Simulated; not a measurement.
# Cs2PtCl6, a composed functional: a self-consistent calculation at fixed positions

Program: an electronic-structure code (development build), plane waves with its own PAW datasets. The cell is a known structure type with other elements put in, then strained and with its atoms displaced. It was generated, and needn't be a real material.

## Input

Lengths are in Å, energies in eV and positions fractional. Keys for the starting density, mixing and convergence are left out.

```yaml
crystal:
  lattice:
    - [-0.03861, 4.965221, 4.842756]
    - [4.880196, 0.032004, 4.772142]
    - [4.919651, 4.934062, -0.007451]
  atoms:
    - { symbol: Cs, position: [0.247217, 0.264641, 0.246111] }
    - { symbol: Cs, position: [0.756152, 0.770164, 0.723227] }
    - { symbol: Pt, position: [0.982462, 0.995717, 0.012752] }
    - { symbol: Cl, position: [0.744289, 0.24859, 0.25445] }
    - { symbol: Cl, position: [0.248502, 0.74297, 0.239708] }
    - { symbol: Cl, position: [0.238634, 0.759103, 0.75846] }
    - { symbol: Cl, position: [0.747497, 0.238213, 0.778165] }
    - { symbol: Cl, position: [0.257987, 0.216715, 0.749631] }
    - { symbol: Cl, position: [0.755322, 0.787915, 0.242318] }
kpoints:
  mp_grid: { grid: [3, 3, 3], shift: [0.5, 0.0, 0.0] }
magnetization:
  spin_polarized: false
scf:
  occupations: { method: fermi_dirac }
  lower_state_search: "off"
hamiltonian:
  pseudopotentials: { kind: paw }
  xc: { exchange: r2scan, correlation: pbe }
basis:
  ecutwfc: 500
```

## Result

- Free energy: -30420.2595 eV per cell, -3380.0288 eV per atom (its zero depends on the PAW datasets)
- Energy extrapolated to zero smearing: -30420.2594 eV per cell
- Valence electrons: 78
- k-points at the start of the run: 14
- Spin: not polarised

Electrons near each atom are the smooth valence density's integral over a sphere (radii in Å: Cs 1.40, Pt 1.40, Cl 1.28). The spheres may overlap, only waves up to 11 Å⁻¹ are summed, and the values aren't ionic charges.

| Atom | Electrons |
|---|---|
| Cs 1 | 6.73 |
| Cs 2 | 6.73 |
| Pt 3 | 17.16 |
| Cl 4 | 6.22 |
| Cl 5 | 6.23 |
| Cl 6 | 6.23 |
| Cl 7 | 6.28 |
| Cl 8 | 6.27 |
| Cl 9 | 6.51 |

Long-wave Fourier components of the smooth valence density, as the integral over the cell of the density times exp(-iG·r), in electrons:

| h k l | d, Å | Re | Im |
|---|---|---|---|
| 1 0 0 | 5.698 | 15.6 | 1.60 |
| 0 0 1 | 5.649 | 16.1 | -1.35 |
| 1 1 1 | 5.637 | 19.2 | 0.72 |
| 0 1 0 | 5.588 | 18.5 | 0.32 |
| 1 0 1 | 4.933 | 13.9 | -0.11 |
| 0 1 1 | 4.919 | 13.5 | 0.23 |
| 1 1 0 | 4.810 | 13.8 | 5.00 |
| 1 1 2 | 3.484 | 11.3 | 1.01 |
| 1 -1 0 | 3.483 | 11.0 | 1.29 |
| 1 0 -1 | 3.467 | 10.8 | 1.82 |
| 2 1 1 | 3.467 | 11.2 | 2.48 |
| 0 1 -1 | 3.422 | 11.1 | -0.74 |
| 1 2 1 | 3.412 | 11.6 | 1.25 |
| 2 0 1 | 2.982 | 9.75 | 1.55 |

This state isn't known to be the ground state.
